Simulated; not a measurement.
# F6SnCuO, r2SCAN +U: a self-consistent calculation at fixed positions

Program: an electronic-structure code (development build), plane waves with its own PAW datasets. The cell is a crystal's, with a point defect. It was generated, and needn't be a real material.

## Input

Lengths are in Å, energies in eV and positions fractional. Keys for the starting density, mixing and convergence are left out.

```yaml
crystal:
  lattice:
    - [3.018666, 1.508251, 4.377124]
    - [-2.199655, 4.73228, -0.10461]
    - [-2.441599, 1.451685, 4.352364]
  atoms:
    - { symbol: F, position: [0.749985, 0.24992, 0.133384], spin: 0.0 }
    - { symbol: F, position: [0.25886, 0.747181, 0.868357], spin: 0.0 }
    - { symbol: F, position: [0.726544, 0.599003, 0.548661], spin: 0.0 }
    - { symbol: F, position: [0.2748, 0.367383, 0.471929], spin: 0.0 }
    - { symbol: Sn, position: [0.471481, 0.474693, 0.008808], spin: 0.0 }
    - { symbol: Cu, position: [0.010079, 0.009253, 0.9897], spin: 1.0 }
    - { symbol: F, position: [0.22866, 0.135864, 0.103711], spin: 0.0 }
    - { symbol: F, position: [0.757586, 0.891574, 0.871019], spin: 0.0 }
    - { symbol: O, position: [0.790522, 0.282735, 0.474806], spin: 0.0 }
kpoints:
  mp_grid: { grid: [4, 4, 5], shift: [0.5, 0.0, 0.0] }
magnetization:
  spin_polarized: true
scf:
  occupations: { method: cold, width: 0.0637 }
hamiltonian:
  pseudopotentials: { kind: paw }
  xc: r2scan
  hubbard:
    projectors: all-electron-ortho-atomic
    sites:
      - { species: Cu, l: d, u_eff: 1.27 }
      - { species: F, l: p, u_eff: 0.0 }
    v: [{ species: [Cu, F], l: [d, p], v: 1.51, r_cut: 2.174 }]
basis:
  ecutwfc: 500
```

## Result

- Free energy: -18091.3732 eV per cell, -2010.1526 eV per atom (its zero depends on the PAW datasets)
- Energy extrapolated to zero smearing: -18091.3732 eV per cell
- Valence electrons: 81
- k-points at the start of the run: 40
- Spin: collinear
- Total spin moment of the cell: about -1.0 μB

Electrons near each atom are the smooth valence density's integral over a sphere (radii in Å: F 0.96, Sn 1.40, Cu 1.40, O 0.95). The spheres may overlap, only waves up to 11 Å⁻¹ are summed, and the values aren't ionic charges. The spin moments are the program's own, from other spheres that don't overlap.

| Atom | Electrons | Spin moment, μB |
|---|---|---|
| F 1 | 6.73 | -0.02 |
| F 2 | 6.77 | 0.03 |
| F 3 | 6.78 | -0.11 |
| F 4 | 6.78 | 0.00 |
| Sn 5 | 12.80 | 0.00 |
| Cu 6 | 18.74 | 0.75 |
| F 7 | 6.82 | 0.04 |
| F 8 | 6.69 | 0.01 |
| O 9 | 5.21 | -1.47 |

Long-wave Fourier components of the smooth valence density, as its integral over the cell times exp(-iG·r), in electrons:

| h k l | d, Å | Re | Im |
|---|---|---|---|
| 1 0 0 | 4.668 | 6.40 | 2.19 |
| 0 1 0 | 4.534 | 4.75 | -9.42 |
| 1 0 1 | 4.392 | 6.22 | -7.45 |
| 0 1 1 | 4.176 | 5.14 | 4.46 |
| 0 0 1 | 3.954 | 25.8 | 1.21 |
| 1 -1 0 | 3.791 | 26.3 | 1.01 |
| 1 1 1 | 3.775 | 25.0 | 2.82 |
| 1 1 0 | 2.893 | 23.1 | -1.40 |
| 1 -1 1 | 2.765 | 13.3 | 2.62 |
| 2 0 1 | 2.758 | 18.8 | -1.75 |
| 1 -1 -1 | 2.709 | 19.1 | -0.05 |
| 0 2 1 | 2.599 | 12.4 | 0.85 |
| 1 1 2 | 2.592 | 6.33 | 0.48 |
| 0 1 -1 | 2.441 | 32.5 | 0.36 |

This state isn't known to be the ground state.
